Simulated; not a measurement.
# Fe5Dy, r2SCAN +U: a self-consistent calculation at fixed positions

Program: an electronic-structure code (development build), plane waves with its own PAW datasets. The cell is a slab in vacuum. It was generated, and needn't be a real material.

## Input

Lengths are in Å, energies in eV and positions fractional. Keys for the starting density, mixing and convergence are left out.

```yaml
crystal:
  lattice:
    - [5.035762, 0.0, 0.0]
    - [-0.166427, 4.129868, 0.0]
    - [0.0, 0.0, 12.211295]
  atoms:
    - { symbol: Fe, position: [0.604463, 0.992034, 0.163502], spin: 4.0 }
    - { symbol: Fe, position: [0.096714, 0.981937, 0.288912], spin: 4.0 }
    - { symbol: Fe, position: [0.866715, 0.481478, 0.228518], spin: 4.0 }
    - { symbol: Fe, position: [0.358326, 0.495148, 0.2285], spin: 4.0 }
    - { symbol: Fe, position: [0.577057, 0.486897, 0.053497], spin: 4.0 }
    - { symbol: Dy, position: [0.104056, 0.998113, 0.057521], spin: 5.0 }
kpoints:
  mp_grid: { grid: [4, 4, 1], shift: [0.5, 0.0, 0.0] }
magnetization:
  spin_polarized: true
scf:
  occupations: { method: methfessel_paxton, width: 0.1082 }
hamiltonian:
  pseudopotentials: { kind: paw }
  xc: r2scan
  hubbard:
    projectors: all-electron-ortho-atomic
    sites: [{ species: Fe, l: d, u_eff: 1.72 }]
basis:
  ecutwfc: 500
```

## Result

- Free energy: -33037.8510 eV per cell, -5506.3085 eV per atom (its zero depends on the PAW datasets)
- Energy extrapolated to zero smearing: -33037.8495 eV per cell
- Valence electrons: 100
- k-points at the start of the run: 8
- Spin: collinear
- Total spin moment of the cell: about 10.0 μB

Electrons near each atom are the smooth valence density's integral over a sphere (radii in Å: Fe 1.40, Dy 1.40). The spheres may overlap, only waves up to 11 Å⁻¹ are summed, and the values aren't ionic charges. The spin moments are the program's own, from other spheres that don't overlap.

| Atom | Electrons | Spin moment, μB |
|---|---|---|
| Fe 1 | 15.69 | 2.95 |
| Fe 2 | 15.32 | 3.18 |
| Fe 3 | 15.60 | 3.03 |
| Fe 4 | 15.61 | 3.08 |
| Fe 5 | 15.41 | 3.12 |
| Dy 6 | 17.81 | -4.92 |

Long-wave Fourier components of the smooth valence density, as its integral over the cell times exp(-iG·r), in electrons:

| h k l | d, Å | Re | Im |
|---|---|---|---|
| 0 0 1 | 12.211 | 41.2 | -71.5 |
| 0 0 2 | 6.106 | -23.4 | -34.7 |
| 1 0 0 | 5.032 | 1.40 | -3.29 |
| 1 0 1 | 4.652 | -10.2 | 0.44 |
| 1 0 -1 | 4.652 | -5.70 | 5.79 |
| 0 1 0 | 4.130 | 1.91 | -0.71 |
| 0 0 3 | 4.070 | -0.96 | 8.56 |
| 0 1 1 | 3.912 | 1.66 | -0.05 |
| 0 1 -1 | 3.912 | 2.07 | -2.18 |
| 1 0 2 | 3.883 | 2.59 | 14.4 |
| 1 0 -2 | 3.883 | -13.4 | -11.8 |
| 0 1 2 | 3.421 | 6.72 | -0.67 |
| 0 1 -2 | 3.421 | 8.93 | -0.25 |
| 1 -1 0 | 3.257 | 18.9 | -13.3 |

This state isn't known to be the ground state. An open f shell has many self-consistent states, and a run often ends in a higher one.
